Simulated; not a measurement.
# Br2F8Rb2, RPBE with spin-orbit coupling: a self-consistent calculation at fixed positions

Program: an electronic-structure code (development build), plane waves with its own PAW datasets. The cell is strained, with displaced atoms. It was generated, and needn't be a real material.

## Input

Lengths are in Å, energies in eV and positions fractional. Keys for the starting density, mixing and convergence are left out.

```yaml
crystal:
  lattice:
    - [-0.005525, 6.53726, -0.00628]
    - [6.567008, -0.005525, -0.020732]
    - [3.299493, 3.271548, -5.926205]
  atoms:
    - { symbol: Br, position: [0.526343, 0.024173, 0.987542] }
    - { symbol: Br, position: [0.011113, 0.498263, 0.00659] }
    - { symbol: F, position: [0.796217, 0.276161, 0.732965] }
    - { symbol: F, position: [0.312729, 0.49006, 0.738926] }
    - { symbol: F, position: [0.446509, 0.964567, 0.777972] }
    - { symbol: F, position: [0.946703, 0.814967, 0.759786] }
    - { symbol: F, position: [0.749248, 0.516134, 0.243609] }
    - { symbol: F, position: [0.230547, 0.711238, 0.250699] }
    - { symbol: F, position: [0.03411, 0.23607, 0.229948] }
    - { symbol: F, position: [0.55136, 0.044728, 0.226867] }
    - { symbol: Rb, position: [0.99833, 0.990469, 0.004592] }
    - { symbol: Rb, position: [0.491049, 0.490161, 0.994558] }
kpoints:
  mp_grid: { grid: [3, 3, 3], shift: [0.5, 0.5, 0.5] }
magnetization:
  noncollinear: true
  spin_orbit: true
scf:
  occupations: { method: gaussian, width: 0.0314 }
hamiltonian:
  pseudopotentials: { kind: paw_fr }
  xc: rpbe
basis:
  ecutwfc: 420
```

## Result

- Free energy: -18607.1104 eV per cell, -1550.5925 eV per atom (its zero depends on the PAW datasets)
- Energy extrapolated to zero smearing: -18607.1104 eV per cell
- Valence electrons: 88
- k-points at the start of the run: 14
- Spin: spinor wavefunctions, with every site's spin moment under 0.01 μB

Electrons near each atom are the smooth valence density's integral over a sphere (radii in Å: Br 1.40, F 0.96, Rb 1.40). The spheres may overlap, only waves up to 11 Å⁻¹ are summed, and the values aren't ionic charges.

| Atom | Electrons |
|---|---|
| Br 1 | 6.15 |
| Br 2 | 6.22 |
| F 3 | 6.60 |
| F 4 | 6.58 |
| F 5 | 6.61 |
| F 6 | 6.58 |
| F 7 | 6.62 |
| F 8 | 6.57 |
| F 9 | 6.65 |
| F 10 | 6.63 |
| Rb 11 | 7.51 |
| Rb 12 | 7.51 |

Long-wave Fourier components of the smooth valence density, as its integral over the cell times exp(-iG·r), in electrons:

| h k l | d, Å | Re | Im |
|---|---|---|---|
| 0 0 1 | 5.913 | 26.7 | 0.34 |
| 0 1 1 | 5.756 | 0.78 | 2.22 |
| 1 0 1 | 5.726 | -0.37 | -2.41 |
| 0 1 0 | 5.726 | 0.11 | -1.36 |
| 1 0 0 | 5.716 | 0.38 | 0.97 |
| 1 -1 0 | 4.637 | -12.0 | 1.92 |
| 1 1 1 | 4.629 | -11.9 | 5.28 |
| 1 1 2 | 3.655 | 0.68 | 0.83 |
| 1 -1 -1 | 3.654 | 2.95 | -4.65 |
| 1 -1 1 | 3.643 | 2.28 | 4.07 |
| 1 1 0 | 3.635 | 5.69 | 1.96 |
| 0 1 2 | 3.389 | -3.78 | 1.80 |
| 1 0 2 | 3.378 | 0.96 | -3.05 |
| 1 0 -1 | 3.373 | -1.05 | 1.98 |

This state isn't known to be the ground state.
